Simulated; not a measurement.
# Cu4Al4O8, PBE +U: a self-consistent calculation at fixed positions

Program: an electronic-structure code (development build), plane waves with its own PAW datasets. The cell matches entry 9008313 of the Crystallography Open Database, at 1.042 times its volume per atom.

## Input

Lengths are in Å, energies in eV and positions fractional. Keys for the starting density, mixing and convergence are left out.

```yaml
crystal:
  lattice:
    - [2.89776846, 0.0, 0.0]
    - [-1.44888423, 2.50954049, 0.0]
    - [0.0, 0.0, 22.90027937]
  atoms:
    - { symbol: Cu, position: [0.33333, 0.66667, 0.125] }
    - { symbol: Cu, position: [0.33333, 0.66667, 0.625] }
    - { symbol: Cu, position: [0.66666, 0.33333, 0.375] }
    - { symbol: Cu, position: [0.66666, 0.33333, 0.875] }
    - { symbol: Al, position: [0.0, 0.0, 0.0] }
    - { symbol: Al, position: [0.0, 0.0, 0.5] }
    - { symbol: Al, position: [0.0, 0.0, 0.25] }
    - { symbol: Al, position: [0.0, 0.0, 0.75] }
    - { symbol: O, position: [0.33333, 0.66667, 0.04295] }
    - { symbol: O, position: [0.33333, 0.66667, 0.54295] }
    - { symbol: O, position: [0.66666, 0.33333, 0.29295] }
    - { symbol: O, position: [0.66666, 0.33333, 0.79295] }
    - { symbol: O, position: [0.33333, 0.66667, 0.20705] }
    - { symbol: O, position: [0.33333, 0.66667, 0.70705] }
    - { symbol: O, position: [0.66667, 0.33334, 0.45705] }
    - { symbol: O, position: [0.66667, 0.33334, 0.95705] }
kpoints:
  mp_grid: { grid: [7, 7, 1], shift: [0.0, 0.0, 0.0] }
magnetization:
  spin_polarized: false
scf:
  occupations: { method: fermi_dirac }
hamiltonian:
  pseudopotentials: { kind: paw }
  xc: pbe
  hubbard:
    projectors: all-electron-ortho-atomic
    sites: [{ species: Cu, l: d, u_eff: 4.11 }]
basis:
  ecutwfc: 420
```

## Result

- Free energy: -33201.0475 eV per cell, -2075.0655 eV per atom (its zero depends on the PAW datasets)
- Energy extrapolated to zero smearing: -33201.0475 eV per cell
- Valence electrons: 136
- k-points at the start of the run: 8
- Spin: not polarised

Electrons near each atom are the smooth valence density's integral over a sphere (radii in Å: Cu 1.40, Al 1.40, O 0.95). The spheres may overlap, only waves up to 11 Å⁻¹ are summed, and the values aren't ionic charges.

| Atom | Electrons |
|---|---|
| Cu 1 | 18.88 |
| Cu 2 | 18.88 |
| Cu 3 | 18.88 |
| Cu 4 | 18.88 |
| Al 5 | 3.56 |
| Al 6 | 3.56 |
| Al 7 | 3.56 |
| Al 8 | 3.56 |
| O 9 | 5.84 |
| O 10 | 5.84 |
| O 11 | 5.84 |
| O 12 | 5.84 |
| O 13 | 5.84 |
| O 14 | 5.84 |
| O 15 | 5.84 |
| O 16 | 5.84 |

Eigenvalues of the Hubbard occupation matrices (for one spin):

- Cu 1 3d: 0.89 0.99 0.99 1.00 1.00
- Cu 2 3d: 0.89 0.99 0.99 1.00 1.00
- Cu 3 3d: 0.89 0.99 0.99 1.00 1.00
- Cu 4 3d: 0.89 0.99 0.99 1.00 1.00

Long-wave Fourier components of the smooth valence density, as its integral over the cell times exp(-iG·r), in electrons:

| h k l | d, Å | Re | Im |
|---|---|---|---|
| 0 0 4 | 5.725 | -41.5 | 0.00 |
| 0 0 8 | 2.862 | 39.4 | 0.00 |
| 0 1 0 | 2.510 | -41.8 | 0.00 |
| 1 0 0 | 2.510 | -41.8 | 0.00 |
| 1 -1 0 | 2.510 | -41.8 | 0.00 |
| 0 1 2 | 2.451 | 59.1 | 0.00 |
| 0 1 -2 | 2.451 | -59.1 | 0.00 |
| 1 0 2 | 2.451 | -59.1 | 0.00 |
| 1 0 -2 | 2.451 | 59.1 | 0.00 |
| 1 -1 2 | 2.451 | 59.1 | 0.00 |
| 1 -1 -2 | 2.451 | -59.1 | 0.00 |
| 0 1 4 | 2.298 | 18.5 | 0.00 |
| 0 1 -4 | 2.298 | 18.5 | 0.00 |
| 1 0 4 | 2.298 | 18.5 | 0.00 |

This state isn't known to be the ground state.
